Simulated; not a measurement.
# Nb6Ir6, PBE with spin-orbit coupling: a self-consistent calculation at fixed positions

Program: an electronic-structure code (development build), plane waves with its own PAW datasets. The cell is a known structure type with other elements put in, then strained and with its atoms displaced. It was generated, and needn't be a real material.

## Input

Lengths are in Å, energies in eV and positions fractional. Keys for the starting density, mixing and convergence are left out.

```yaml
crystal:
  lattice:
    - [14.104839, -0.024403, 0.006954]
    - [-0.005055, 2.909378, 0.018649]
    - [0.002445, 0.03165, 4.953554]
  atoms:
    - { symbol: Nb, position: [0.232835, 0.9782, 0.054134] }
    - { symbol: Nb, position: [0.734135, 0.999615, 0.973408] }
    - { symbol: Nb, position: [0.92087, 0.088876, 0.334668] }
    - { symbol: Nb, position: [0.572029, 0.04905, 0.340852] }
    - { symbol: Nb, position: [0.415329, 0.013084, 0.679773] }
    - { symbol: Nb, position: [0.077233, 0.949002, 0.7202] }
    - { symbol: Ir, position: [0.906968, 0.473626, 0.825152] }
    - { symbol: Ir, position: [0.59793, 0.537398, 0.800884] }
    - { symbol: Ir, position: [0.4228, 0.429938, 0.167701] }
    - { symbol: Ir, position: [0.095183, 0.460541, 0.187953] }
    - { symbol: Ir, position: [0.255937, 0.463791, 0.5524] }
    - { symbol: Ir, position: [0.740474, 0.44316, 0.494749] }
kpoints:
  mp_grid: { grid: [2, 6, 4], shift: [0.5, 0.0, 0.5] }
magnetization:
  noncollinear: true
  spin_orbit: true
scf:
  occupations: { method: fermi_dirac, width: 0.0161 }
hamiltonian:
  pseudopotentials: { kind: paw_fr }
  xc: pbe
basis:
  ecutwfc: 420
```

## Result

- Free energy: -99126.4121 eV per cell, -8260.5343 eV per atom (its zero depends on the PAW datasets)
- Energy extrapolated to zero smearing: -99126.4072 eV per cell
- Valence electrons: 180
- k-points at the start of the run: 24
- Spin: spinor wavefunctions, with every site's spin moment under 0.01 μB

Electrons near each atom are the smooth valence density's integral over a sphere (radii in Å: Nb 1.40, Ir 1.40). The spheres may overlap, only waves up to 11 Å⁻¹ are summed, and the values aren't ionic charges.

| Atom | Electrons |
|---|---|
| Nb 1 | 11.58 |
| Nb 2 | 11.55 |
| Nb 3 | 11.31 |
| Nb 4 | 11.58 |
| Nb 5 | 11.41 |
| Nb 6 | 11.41 |
| Ir 7 | 15.96 |
| Ir 8 | 16.24 |
| Ir 9 | 16.00 |
| Ir 10 | 16.19 |
| Ir 11 | 15.96 |
| Ir 12 | 16.06 |

Long-wave Fourier components of the smooth valence density, as its integral over the cell times exp(-iG·r), in electrons:

| h k l | d, Å | Re | Im |
|---|---|---|---|
| 1 0 0 | 14.105 | -2.15 | 0.90 |
| 2 0 0 | 7.052 | -2.23 | -6.20 |
| 0 0 1 | 4.953 | -1.53 | 4.85 |
| 3 0 0 | 4.702 | 0.42 | -0.43 |
| 1 0 1 | 4.675 | -6.31 | -2.25 |
| 1 0 -1 | 4.672 | 13.7 | -2.06 |
| 2 0 1 | 4.055 | 7.23 | -6.94 |
| 2 0 -1 | 4.051 | 8.90 | 1.53 |
| 4 0 0 | 3.526 | -4.55 | 10.3 |
| 3 0 1 | 3.412 | -16.9 | 3.50 |
| 3 0 -1 | 3.408 | 7.85 | -12.4 |
| 0 1 0 | 2.909 | -17.9 | -14.5 |
| 4 0 1 | 2.874 | -9.39 | 2.99 |
| 4 0 -1 | 2.871 | -15.6 | 10.1 |

This state isn't known to be the ground state.
